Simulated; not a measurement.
# Al8P7, PBE: a self-consistent calculation at fixed positions

Program: an electronic-structure code (development build), plane waves with its own PAW datasets. The cell is a crystal's, with a point defect. It was generated, and needn't be a real material.

## Input

Lengths are in Å, energies in eV and positions fractional. Keys for the starting density, mixing and convergence are left out.

```yaml
crystal:
  lattice:
    - [0.0, 5.42198756, 5.42198756]
    - [5.42198756, 0.0, 5.42198756]
    - [5.42198756, 5.42198756, 0.0]
  atoms:
    - { symbol: Al, position: [0.0, 0.0, 0.0] }
    - { symbol: Al, position: [0.0, 0.0, 0.5] }
    - { symbol: Al, position: [0.0, 0.5, 0.0] }
    - { symbol: Al, position: [0.00130423, 0.499565257, 0.499565257], spin: 0.25 }
    - { symbol: Al, position: [0.5, 0.0, 0.0] }
    - { symbol: Al, position: [0.499565257, 0.00130423, 0.499565257], spin: 0.25 }
    - { symbol: Al, position: [0.499565257, 0.499565257, 0.00130423], spin: 0.25 }
    - { symbol: Al, position: [0.499565257, 0.499565257, 0.499565257], spin: 0.25 }
    - { symbol: P, position: [0.125, 0.125, 0.125] }
    - { symbol: P, position: [0.125, 0.125, 0.625] }
    - { symbol: P, position: [0.125, 0.625, 0.125] }
    - { symbol: P, position: [0.125, 0.625, 0.625] }
    - { symbol: P, position: [0.625, 0.125, 0.125] }
    - { symbol: P, position: [0.625, 0.125, 0.625] }
    - { symbol: P, position: [0.625, 0.625, 0.125] }
kpoints:
  mp_grid: { grid: [3, 3, 3], shift: [0.0, 0.0, 0.0] }
magnetization:
  spin_polarized: true
scf:
  occupations: { method: fermi_dirac }
hamiltonian:
  pseudopotentials: { kind: paw }
  xc: pbe
basis:
  ecutwfc: 420
```

## Result

- Free energy: -9595.8513 eV per cell, -639.7234 eV per atom (its zero depends on the PAW datasets)
- Energy extrapolated to zero smearing: -9595.8197 eV per cell
- Valence electrons: 59
- k-points at the start of the run: 4
- Spin: collinear, with every site's spin moment under 0.01 μB

Electrons near each atom are the smooth valence density's integral over a sphere (radii in Å: Al 1.40, P 1.39). The spheres may overlap, only waves up to 11 Å⁻¹ are summed, and the values aren't ionic charges.

| Atom | Electrons |
|---|---|
| Al 1 | 2.38 |
| Al 2 | 2.38 |
| Al 3 | 2.38 |
| Al 4 | 2.16 |
| Al 5 | 2.38 |
| Al 6 | 2.16 |
| Al 7 | 2.16 |
| Al 8 | 2.16 |
| P 9 | 4.81 |
| P 10 | 4.79 |
| P 11 | 4.79 |
| P 12 | 4.79 |
| P 13 | 4.79 |
| P 14 | 4.79 |
| P 15 | 4.79 |

Long-wave Fourier components of the smooth valence density, as its integral over the cell times exp(-iG·r), in electrons:

| h k l | d, Å | Re | Im |
|---|---|---|---|
| 0 0 1 | 6.261 | 2.82 | -2.86 |
| 0 1 0 | 6.261 | 2.82 | -2.86 |
| 1 0 0 | 6.261 | 2.82 | -2.86 |
| 1 1 1 | 6.261 | -2.82 | -2.86 |
| 0 1 1 | 5.422 | 0.00 | 3.74 |
| 1 0 1 | 5.422 | 0.00 | 3.74 |
| 1 1 0 | 5.422 | 0.00 | 3.74 |
| 0 1 -1 | 3.834 | -2.71 | 0.00 |
| 1 0 -1 | 3.834 | -2.71 | 0.00 |
| 1 1 2 | 3.834 | 2.71 | 0.00 |
| 1 2 1 | 3.834 | 2.71 | 0.00 |
| 1 -1 0 | 3.834 | -2.71 | 0.00 |
| 2 1 1 | 3.834 | 2.71 | 0.00 |
| 0 1 2 | 3.270 | -1.47 | -1.56 |

This state isn't known to be the ground state.
